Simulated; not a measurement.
# Sb3Sn4, PBE0: a self-consistent calculation at fixed positions

Program: an electronic-structure code (development build), plane waves with its own PAW datasets. The cell is a known structure type with other elements put in, at an estimated volume. It was generated, and needn't be a real material.

## Input

Lengths are in Å, energies in eV and positions fractional. Keys for the starting density, mixing and convergence are left out.

```yaml
crystal:
  lattice:
    - [0.0, 4.587944, 0.0]
    - [6.904511, -2.293972, 0.0]
    - [1.395826, 0.0, -5.691389]
  atoms:
    - { symbol: Sb, position: [0.22, 0.44, 0.65] }
    - { symbol: Sb, position: [0.78, 0.56, 0.35] }
    - { symbol: Sn, position: [0.18, 0.36, 0.2] }
    - { symbol: Sn, position: [0.82, 0.64, 0.8] }
    - { symbol: Sb, position: [0.0, 0.0, 0.0] }
    - { symbol: Sn, position: [0.428, 0.856, 0.325] }
    - { symbol: Sn, position: [0.572, 0.144, 0.675] }
kpoints:
  mp_grid: { grid: [3, 2, 2], shift: [0, 0, 0] }
magnetization:
  spin_polarized: false
scf:
  occupations: { method: fermi_dirac, width: 0.0748 }
hamiltonian:
  pseudopotentials: { kind: paw }
  xc: pbe0
basis:
  ecutwfc: 420
```

## Result

The hybrid ran on the mesh above. Its free energy and density were then corrected to a 4×3×3 mesh, by adding the change that a PBE run showed between the two meshes.

- Free energy: -43570.0191 eV per cell, -6224.2884 eV per atom (its zero depends on the PAW datasets)
- Valence electrons: 101
- k-points at the start of the run: 8
- Spin: not polarised

Electrons near each atom are the smooth valence density's integral over a sphere (radii in Å: Sb 1.40, Sn 1.40). The spheres may overlap, only waves up to 11 Å⁻¹ are summed, and the values aren't ionic charges.

| Atom | Electrons |
|---|---|
| Sb 1 | 13.29 |
| Sb 2 | 13.29 |
| Sn 3 | 12.26 |
| Sn 4 | 12.26 |
| Sb 5 | 13.16 |
| Sn 6 | 12.20 |
| Sn 7 | 12.20 |

Long-wave Fourier components of the smooth valence density, as its integral over the cell times exp(-iG·r), in electrons:

| h k l | d, Å | Re | Im |
|---|---|---|---|
| 0 1 0 | 6.706 | -11.8 | 0.00 |
| 0 0 1 | 5.691 | -5.56 | 0.00 |
| 0 1 1 | 4.961 | 20.9 | 0.00 |
| 1 0 0 | 4.341 | 5.65 | 0.00 |
| 1 -1 0 | 4.341 | 5.66 | 0.00 |
| 0 1 -1 | 3.905 | 7.19 | 0.00 |
| 1 0 1 | 3.587 | 10.7 | 0.00 |
| 1 -1 -1 | 3.587 | 10.7 | 0.00 |
| 0 2 0 | 3.353 | 16.2 | 0.00 |
| 1 0 -1 | 3.330 | 23.9 | 0.00 |
| 1 -1 1 | 3.330 | 23.8 | 0.00 |
| 0 2 1 | 3.247 | 22.9 | 0.00 |
| 1 1 0 | 3.202 | -20.9 | 0.00 |
| 1 -2 0 | 3.202 | -20.8 | 0.00 |

This state isn't known to be the ground state.
